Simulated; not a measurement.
# NiAl, a composed functional: a self-consistent calculation at fixed positions

Program: an electronic-structure code (development build), plane waves with its own PAW datasets. The cell is a known structure type with other elements put in, at an estimated volume. It was generated, and needn't be a real material.

## Input

Lengths are in Å, energies in eV and positions fractional. Keys for the starting density, mixing and convergence are left out.

```yaml
crystal:
  lattice:
    - [2.898429, 0.0, 0.0]
    - [0.0, 2.898429, 0.0]
    - [0.0, 0.0, 2.898429]
  atoms:
    - { symbol: Ni, position: [0.5, 0.5, 0.5], spin: 2.0 }
    - { symbol: Al, position: [0.0, 0.0, 0.0], spin: 0.0 }
kpoints:
  mp_grid: { grid: [4, 4, 4], shift: [0, 0, 0] }
magnetization:
  spin_polarized: true
scf:
  occupations: { method: fermi_dirac }
hamiltonian:
  pseudopotentials: { kind: paw }
  xc:
    exchange: pbe
    correlation: pbe
    exx: { coeff: 0.109, omega: 0.326 }
basis:
  ecutwfc: 420
```

## Result

The hybrid ran on the mesh above. Its free energy and density were then corrected to a 6×6×6 mesh, by adding the change that a PBE run showed between the two meshes.

- Free energy: -6377.8410 eV per cell, -3188.9205 eV per atom (its zero depends on the PAW datasets)
- Valence electrons: 21
- k-points at the start of the run: 10
- Spin: collinear, with every site's spin moment under 0.01 μB

Electrons near each atom are the smooth valence density's integral over a sphere (radii in Å: Ni 1.38, Al 1.40). The spheres may overlap, only waves up to 11 Å⁻¹ are summed, and the values aren't ionic charges.

| Atom | Electrons |
|---|---|
| Ni 1 | 17.87 |
| Al 2 | 2.43 |

Long-wave Fourier components of the smooth valence density, as its integral over the cell times exp(-iG·r), in electrons:

| h k l | d, Å | Re | Im |
|---|---|---|---|
| 0 0 1 | 2.898 | -13.0 | 0.00 |
| 0 1 0 | 2.898 | -13.0 | 0.00 |
| 1 0 0 | 2.898 | -13.0 | 0.00 |
| 0 1 1 | 2.050 | 10.6 | 0.00 |
| 0 1 -1 | 2.050 | 10.6 | 0.00 |
| 1 0 1 | 2.050 | 10.6 | 0.00 |
| 1 0 -1 | 2.050 | 10.6 | 0.00 |
| 1 1 0 | 2.050 | 10.6 | 0.00 |
| 1 -1 0 | 2.050 | 10.6 | 0.00 |
| 1 1 1 | 1.673 | -9.03 | 0.00 |
| 1 1 -1 | 1.673 | -9.03 | 0.00 |
| 1 -1 1 | 1.673 | -9.03 | 0.00 |
| 1 -1 -1 | 1.673 | -9.03 | 0.00 |
| 0 0 2 | 1.449 | 7.41 | 0.00 |

This state isn't known to be the ground state.
